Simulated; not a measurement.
# SrHGeGa, r2SCAN: a self-consistent calculation at fixed positions

Program: an electronic-structure code (development build), plane waves with its own PAW datasets. The cell matches entry 4124013 of the Crystallography Open Database, at 0.997 times its volume per atom.

## Input

Lengths are in Å, energies in eV and positions fractional. Keys for the starting density, mixing and convergence are left out.

```yaml
crystal:
  lattice:
    - [4.217801, 0.0, 0.0]
    - [-2.1089, 3.652727, 0.0]
    - [0.0, 0.0, 4.96404]
  atoms:
    - { symbol: Sr, position: [0.0, 0.0, 0.0] }
    - { symbol: H, position: [0.6667, 0.3333, 0.9056] }
    - { symbol: Ge, position: [0.3333, 0.6667, 0.4402] }
    - { symbol: Ga, position: [0.6667, 0.3333, 0.5585] }
kpoints:
  mp_grid: { grid: [5, 5, 4], shift: [0.0, 0.0, 0.5] }
magnetization:
  spin_polarized: false
scf:
  occupations: { method: gaussian, width: 0.0105 }
  lower_state_search: "off"
hamiltonian:
  pseudopotentials: { kind: paw }
  xc: r2scan
basis:
  ecutwfc: 500
```

## Result

- Free energy: -11666.5524 eV per cell, -2916.6381 eV per atom (its zero depends on the PAW datasets)
- Energy extrapolated to zero smearing: -11666.5524 eV per cell
- Valence electrons: 38
- k-points at the start of the run: 30
- Spin: not polarised

Electrons near each atom are the smooth valence density's integral over a sphere (radii in Å: Sr 1.40, H 0.66, Ge 1.40, Ga 1.40). The spheres may overlap, only waves up to 11 Å⁻¹ are summed, and the values aren't ionic charges.

| Atom | Electrons |
|---|---|
| Sr 1 | 8.01 |
| H 2 | 0.70 |
| Ge 3 | 13.13 |
| Ga 4 | 12.27 |

Long-wave Fourier components of the smooth valence density, as its integral over the cell times exp(-iG·r), in electrons:

| h k l | d, Å | Re | Im |
|---|---|---|---|
| 0 0 1 | 4.964 | -13.7 | 0.06 |
| 1 0 0 | 3.653 | -5.21 | -0.01 |
| 0 1 0 | 3.653 | -5.21 | 0.01 |
| 1 -1 0 | 3.653 | -5.22 | 0.01 |
| 0 1 1 | 2.942 | 19.1 | -1.02 |
| 0 1 -1 | 2.942 | 6.62 | -0.94 |
| 1 0 1 | 2.942 | 6.62 | 0.94 |
| 1 0 -1 | 2.942 | 19.1 | 1.02 |
| 1 -1 1 | 2.942 | 19.1 | -1.02 |
| 1 -1 -1 | 2.942 | 6.63 | -0.94 |
| 0 0 2 | 2.482 | 16.0 | 0.96 |
| 1 1 0 | 2.109 | 17.9 | 0.00 |
| 2 -1 0 | 2.109 | 17.9 | 0.00 |
| 1 -2 0 | 2.109 | 17.9 | 0.00 |

This state isn't known to be the ground state.
